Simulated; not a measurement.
# P2Li2S8Zn2, r2SCAN: a self-consistent calculation at fixed positions

Program: an electronic-structure code (development build), plane waves with its own PAW datasets. The cell is a slab in vacuum. It was generated, and needn't be a real material.

## Input

Lengths are in Å, energies in eV and positions fractional. Keys for the starting density, mixing and convergence are left out.

```yaml
crystal:
  lattice:
    - [5.717054, 0.0, 0.0]
    - [2.799305, 5.268069, 0.0]
    - [0.0, 0.0, 17.745924]
  atoms:
    - { symbol: P, position: [0.07468, 0.11326, 0.14484] }
    - { symbol: P, position: [0.859682, 0.65053, 0.411872] }
    - { symbol: Li, position: [0.388869, 0.416749, 0.081303] }
    - { symbol: Li, position: [0.101588, 0.035815, 0.332545] }
    - { symbol: S, position: [0.852709, 0.100917, 0.024089] }
    - { symbol: S, position: [0.567759, 0.657881, 0.304882] }
    - { symbol: S, position: [0.876557, 0.051535, 0.230648] }
    - { symbol: S, position: [0.594635, 0.661041, 0.476013] }
    - { symbol: S, position: [0.125669, 0.403316, 0.172228] }
    - { symbol: S, position: [0.840544, 0.992622, 0.422046] }
    - { symbol: S, position: [0.434927, 0.734399, 0.103906] }
    - { symbol: S, position: [0.17305, 0.38801, 0.3699] }
    - { symbol: Zn, position: [0.716061, 0.698889, 0.193334] }
    - { symbol: Zn, position: [0.510387, 0.298942, 0.465773] }
kpoints:
  mp_grid: { grid: [4, 4, 1], shift: [0.0, 0.0, 0.0] }
magnetization:
  spin_polarized: false
scf:
  occupations: { method: fermi_dirac }
  lower_state_search: "off"
hamiltonian:
  pseudopotentials: { kind: paw }
  xc: r2scan
basis:
  ecutwfc: 500
```

## Result

- Free energy: -15830.1368 eV per cell, -1130.7241 eV per atom (its zero depends on the PAW datasets)
- Energy extrapolated to zero smearing: -15830.0888 eV per cell
- Valence electrons: 88
- k-points at the start of the run: 10
- Spin: not polarised

Electrons near each atom are the smooth valence density's integral over a sphere (radii in Å: P 1.39, Li 1.40, S 1.32, Zn 1.40). The spheres may overlap, only waves up to 11 Å⁻¹ are summed, and the values aren't ionic charges.

| Atom | Electrons |
|---|---|
| P 1 | 5.06 |
| P 2 | 5.83 |
| Li 3 | 3.09 |
| Li 4 | 3.09 |
| S 5 | 5.03 |
| S 6 | 5.29 |
| S 7 | 5.49 |
| S 8 | 5.65 |
| S 9 | 5.67 |
| S 10 | 5.72 |
| S 11 | 5.37 |
| S 12 | 5.60 |
| Zn 13 | 11.63 |
| Zn 14 | 11.36 |

Long-wave Fourier components of the smooth valence density, as its integral over the cell times exp(-iG·r), in electrons:

| h k l | d, Å | Re | Im |
|---|---|---|---|
| 0 0 1 | 17.746 | -10.3 | -52.8 |
| 0 0 2 | 8.873 | 4.54 | -0.58 |
| 0 0 3 | 5.915 | -19.1 | -17.9 |
| 0 1 0 | 5.268 | -5.46 | 1.82 |
| 0 1 1 | 5.050 | 12.3 | 8.35 |
| 0 1 -1 | 5.050 | -0.73 | 1.24 |
| 1 0 0 | 5.049 | -5.63 | 15.1 |
| 1 1 0 | 5.001 | 0.11 | -1.70 |
| 1 0 1 | 4.856 | 17.9 | -5.25 |
| 1 0 -1 | 4.856 | 0.85 | -1.60 |
| 1 1 1 | 4.814 | -4.96 | -4.45 |
| 1 1 -1 | 4.814 | 8.70 | -15.5 |
| 0 1 2 | 4.530 | 5.45 | -12.1 |
| 0 1 -2 | 4.530 | -6.10 | -12.1 |

This state isn't known to be the ground state.
